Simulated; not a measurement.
# Sr4Pd4P2CoN6C6H3, a composed functional: a self-consistent calculation at fixed positions

Program: an electronic-structure code (development build), plane waves with its own PAW datasets. The cell is a stack of two films. It was generated, and needn't be a real material.

## Input

Lengths are in Å, energies in eV and positions fractional. Keys for the starting density, mixing and convergence are left out.

```yaml
crystal:
  lattice:
    - [6.343575, -0.02586, -0.07737]
    - [-3.194218, 5.307823, 0.082964]
    - [-0.171642, 0.113251, 13.529473]
  atoms:
    - { symbol: Sr, position: [0.504002, 0.316369, 0.123563] }
    - { symbol: Sr, position: [0.843018, 0.984421, 0.221547] }
    - { symbol: Sr, position: [0.647792, 0.181654, 0.491132] }
    - { symbol: Sr, position: [0.32918, 0.501591, 0.373893] }
    - { symbol: Pd, position: [0.339217, 0.00675, 0.297575], spin: 0.29 }
    - { symbol: Pd, position: [0.98906, 0.285067, 0.044282], spin: 0.29 }
    - { symbol: Pd, position: [0.806185, 0.478588, 0.303084], spin: 0.29 }
    - { symbol: Pd, position: [0.970477, 0.827872, 0.040352], spin: 0.29 }
    - { symbol: P, position: [0.162275, 0.645445, 0.174423] }
    - { symbol: P, position: [0.986952, 0.817262, 0.44098] }
    - { symbol: Co, position: [0.765595, 0.160268, 0.730302], spin: 0.2 }
    - { symbol: "N", position: [0.163434, 0.189789, 0.870043] }
    - { symbol: "N", position: [0.806774, 0.565134, 0.876587] }
    - { symbol: "N", position: [0.413647, 0.817551, 0.873196] }
    - { symbol: "N", position: [0.766855, 0.788027, 0.575998] }
    - { symbol: "N", position: [0.410146, 0.176878, 0.579432] }
    - { symbol: "N", position: [0.161265, 0.567686, 0.582296] }
    - { symbol: C, position: [0.033976, 0.167869, 0.821006] }
    - { symbol: C, position: [0.80426, 0.425067, 0.817451] }
    - { symbol: C, position: [0.557174, 0.954776, 0.817426] }
    - { symbol: C, position: [0.801155, 0.956636, 0.640375] }
    - { symbol: C, position: [0.56965, 0.22065, 0.63692] }
    - { symbol: C, position: [0.029679, 0.403519, 0.629691] }
    - { symbol: H, position: [0.274965, 0.165929, 0.963116] }
    - { symbol: H, position: [0.801985, 0.688013, 0.957796] }
    - { symbol: H, position: [0.283185, 0.680922, 0.949458] }
kpoints:
  mp_grid: { grid: [4, 4, 2], shift: [0.0, 0.0, 0.5] }
magnetization:
  spin_polarized: true
scf:
  occupations: { method: methfessel_paxton, width: 0.0827 }
  lower_state_search: "off"
hamiltonian:
  pseudopotentials: { kind: paw }
  xc:
    exchange: { pbe: { weight: 1.0, kappa: 1.013, mu: 0.2139 } }
    correlation: lda
basis:
  ecutwfc: 420
```

## Result

- Free energy: -53060.1000 eV per cell, -2040.7731 eV per atom (its zero depends on the PAW datasets)
- Valence electrons: 196
- Spin: collinear
- Total spin moment of the cell: about 0.2 μB

Electrons near each atom are the smooth valence density's integral over a sphere (radii in Å: Sr 1.40, Pd 1.40, P 1.39, Co 1.39, N 1.02, C 1.06, H 0.66). The spheres may overlap, only waves up to 11 Å⁻¹ are summed, and the values aren't ionic charges. The spin moments are the program's own, from other spheres that don't overlap.

| Atom | Electrons | Spin moment, μB |
|---|---|---|
| Sr 1 | 8.11 | 0.01 |
| Sr 2 | 8.12 | 0.00 |
| Sr 3 | 8.62 | 0.00 |
| Sr 4 | 8.01 | 0.00 |
| Pd 5 | 17.34 | 0.00 |
| Pd 6 | 17.20 | 0.00 |
| Pd 7 | 17.34 | 0.00 |
| Pd 8 | 17.47 | 0.00 |
| P 9 | 4.39 | 0.00 |
| P 10 | 4.21 | 0.00 |
| Co 11 | 18.11 | 0.06 |
| N 12 | 5.78 | 0.01 |
| N 13 | 5.30 | 0.00 |
| N 14 | 5.40 | 0.00 |
| N 15 | 5.01 | 0.00 |
| N 16 | 5.49 | 0.00 |
| N 17 | 5.42 | 0.00 |
| C 18 | 5.30 | 0.00 |
| C 19 | 4.48 | 0.00 |
| C 20 | 4.84 | 0.00 |
| C 21 | 4.18 | 0.00 |
| C 22 | 4.74 | 0.00 |
| C 23 | 4.79 | 0.00 |
| H 24 | 0.54 | 0.04 |
| H 25 | 0.79 | 0.00 |
| H 26 | 0.53 | 0.00 |

Long-wave Fourier components of the smooth valence density, as its integral over the cell times exp(-iG·r), in electrons:

| h k l | d, Å | Re | Im |
|---|---|---|---|
| 0 0 1 | 13.525 | 8.35 | -17.6 |
| 0 0 2 | 6.763 | -11.4 | -2.67 |
| 1 -1 0 | 5.460 | -22.5 | -13.0 |
| 1 0 0 | 5.422 | 25.6 | 26.6 |
| 0 1 0 | 5.294 | 12.6 | -26.6 |
| 1 -1 -1 | 5.116 | 47.9 | 13.2 |
| 1 0 -1 | 5.054 | 47.0 | -0.99 |
| 1 -1 1 | 5.011 | -15.3 | -2.20 |
| 1 0 1 | 5.010 | 13.3 | -3.62 |
| 0 1 1 | 4.958 | 14.9 | 12.4 |
| 0 1 -1 | 4.902 | -9.93 | -6.84 |
| 0 0 3 | 4.508 | 25.7 | 0.46 |
| 1 -1 -2 | 4.312 | 10.1 | 7.29 |
| 1 0 -2 | 4.256 | 8.43 | 0.08 |

This state isn't known to be the ground state.
